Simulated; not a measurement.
# Ni4As4S4, PBEsol: a self-consistent calculation at fixed positions

Program: an electronic-structure code (development build), plane waves with its own PAW datasets. The cell is a known structure type with other elements put in, then strained and with its atoms displaced. It was generated, and needn't be a real material.

## Input

Lengths are in Å, energies in eV and positions fractional. Keys for the starting density, mixing and convergence are left out.

```yaml
crystal:
  lattice:
    - [6.044847, -0.110802, 0.011894]
    - [-0.110802, 5.352292, -0.069732]
    - [0.011894, -0.069732, 5.906468]
  atoms:
    - { symbol: Ni, position: [0.977458, 0.026199, 0.011691] }
    - { symbol: Ni, position: [0.467049, 0.983082, 0.499021] }
    - { symbol: Ni, position: [0.507414, 0.538519, 0.960356] }
    - { symbol: Ni, position: [0.971519, 0.488939, 0.492924] }
    - { symbol: As, position: [0.627817, 0.596984, 0.62308] }
    - { symbol: As, position: [0.872421, 0.386206, 0.06837] }
    - { symbol: As, position: [0.118641, 0.898304, 0.346998] }
    - { symbol: As, position: [0.39129, 0.138597, 0.870661] }
    - { symbol: S, position: [0.392269, 0.368689, 0.412319] }
    - { symbol: S, position: [0.155891, 0.610958, 0.90291] }
    - { symbol: S, position: [0.931387, 0.112681, 0.621594] }
    - { symbol: S, position: [0.597331, 0.949873, 0.074464] }
kpoints:
  mp_grid: { grid: [3, 4, 3], shift: [0.0, 0.5, 0.5] }
magnetization:
  spin_polarized: false
scf:
  occupations: { method: fermi_dirac }
  lower_state_search: "off"
hamiltonian:
  pseudopotentials: { kind: paw }
  xc: pbesol
basis:
  ecutwfc: 420
```

## Result

- Free energy: -46012.7873 eV per cell, -3834.3989 eV per atom (its zero depends on the PAW datasets)
- Energy extrapolated to zero smearing: -46012.6891 eV per cell
- Valence electrons: 156
- k-points at the start of the run: 18
- Spin: not polarised

Electrons near each atom are the smooth valence density's integral over a sphere (radii in Å: Ni 1.38, As 1.40, S 1.32). The spheres may overlap, only waves up to 11 Å⁻¹ are summed, and the values aren't ionic charges.

| Atom | Electrons |
|---|---|
| Ni 1 | 18.13 |
| Ni 2 | 17.84 |
| Ni 3 | 18.20 |
| Ni 4 | 17.77 |
| As 5 | 14.42 |
| As 6 | 14.33 |
| As 7 | 14.19 |
| As 8 | 14.43 |
| S 9 | 5.39 |
| S 10 | 5.39 |
| S 11 | 5.42 |
| S 12 | 5.60 |

Long-wave Fourier components of the smooth valence density, as the integral over the cell of the density times exp(-iG·r), in electrons:

| h k l | d, Å | Re | Im |
|---|---|---|---|
| 1 0 0 | 6.041 | -1.22 | 2.10 |
| 0 0 1 | 5.905 | 4.12 | 5.92 |
| 0 1 0 | 5.348 | -0.25 | -3.42 |
| 1 0 1 | 4.230 | -1.74 | -17.4 |
| 1 0 -1 | 4.216 | 4.31 | 26.6 |
| 1 -1 0 | 4.084 | 0.41 | -15.3 |
| 0 1 -1 | 4.014 | -2.31 | -5.04 |
| 1 1 0 | 3.929 | 2.59 | -27.8 |
| 0 1 1 | 3.916 | 2.80 | -23.6 |
| 1 -1 1 | 3.393 | 27.8 | 22.3 |
| 1 -1 -1 | 3.326 | 31.4 | -1.08 |
| 1 1 -1 | 3.296 | 32.9 | 13.2 |
| 1 1 1 | 3.247 | 37.1 | -3.70 |
| 2 0 0 | 3.021 | 56.2 | 12.3 |

This state isn't known to be the ground state. Spin polarisation was switched off, and a magnetic state may lie much lower.
